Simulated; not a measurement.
# F6CdPt, PBEsol with spin-orbit coupling: a self-consistent calculation at fixed positions

Program: an electronic-structure code (development build), plane waves with its own PAW datasets. The cell is a known structure type with other elements put in, at an estimated volume. It was generated, and needn't be a real material.

## Input

Lengths are in Å, energies in eV and positions fractional. Keys for the starting density, mixing and convergence are left out.

```yaml
crystal:
  lattice:
    - [5.046851, 0.0, 0.0]
    - [-2.523425, 4.370702, 0.0]
    - [-2.523425, 1.456901, 4.765369]
  atoms:
    - { symbol: F, position: [0.25, 0.083, 0.751] }
    - { symbol: F, position: [0.917, 0.416, 0.751] }
    - { symbol: F, position: [0.584, 0.75, 0.751] }
    - { symbol: F, position: [0.75, 0.917, 0.249] }
    - { symbol: F, position: [0.083, 0.584, 0.249] }
    - { symbol: F, position: [0.416, 0.25, 0.249] }
    - { symbol: Cd, position: [0.5, 0.5, 0.5] }
    - { symbol: Pt, position: [0.0, 0.0, 0.0] }
kpoints:
  mp_grid: { grid: [4, 4, 4], shift: [0.0, 0.0, 0.5] }
magnetization:
  noncollinear: true
  spin_orbit: true
scf:
  occupations: { method: fermi_dirac, width: 0.0117 }
hamiltonian:
  pseudopotentials: { kind: paw_fr }
  xc: pbesol
basis:
  ecutwfc: 420
```

## Result

- Free energy: -25402.6604 eV per cell, -3175.3325 eV per atom (its zero depends on the PAW datasets)
- Energy extrapolated to zero smearing: -25402.6604 eV per cell
- Valence electrons: 80
- k-points at the start of the run: 64 (the crystal's symmetry wasn't imposed)
- Spin: spinor wavefunctions, with every site's spin moment under 0.01 μB

Electrons near each atom are the smooth valence density's integral over a sphere (radii in Å: F 0.96, Cd 1.40, Pt 1.40). The spheres may overlap, only waves up to 11 Å⁻¹ are summed, and the values aren't ionic charges.

| Atom | Electrons |
|---|---|
| F 1 | 6.67 |
| F 2 | 6.67 |
| F 3 | 6.67 |
| F 4 | 6.67 |
| F 5 | 6.67 |
| F 6 | 6.67 |
| Cd 7 | 19.16 |
| Pt 8 | 16.81 |

Long-wave Fourier components of the smooth valence density, as its integral over the cell times exp(-iG·r), in electrons:

| h k l | d, Å | Re | Im |
|---|---|---|---|
| 0 0 1 | 4.765 | -2.24 | 0.00 |
| 0 1 0 | 4.180 | -2.58 | 0.00 |
| 1 0 0 | 4.180 | -2.58 | 0.00 |
| 1 -1 -1 | 4.180 | -2.58 | 0.00 |
| 0 1 1 | 3.729 | 27.5 | 0.00 |
| 1 0 -1 | 3.729 | 27.5 | 0.00 |
| 1 -1 0 | 3.729 | 27.5 | 0.00 |
| 1 0 1 | 2.767 | 22.4 | 0.00 |
| 0 1 -1 | 2.767 | 22.4 | 0.00 |
| 1 -1 -2 | 2.767 | 22.4 | 0.00 |
| 1 1 0 | 2.523 | 6.18 | 0.00 |
| 1 -2 -1 | 2.523 | 6.18 | 0.00 |
| 2 -1 -1 | 2.523 | 6.18 | 0.00 |
| 0 1 2 | 2.393 | -3.04 | 0.00 |

This state isn't known to be the ground state.
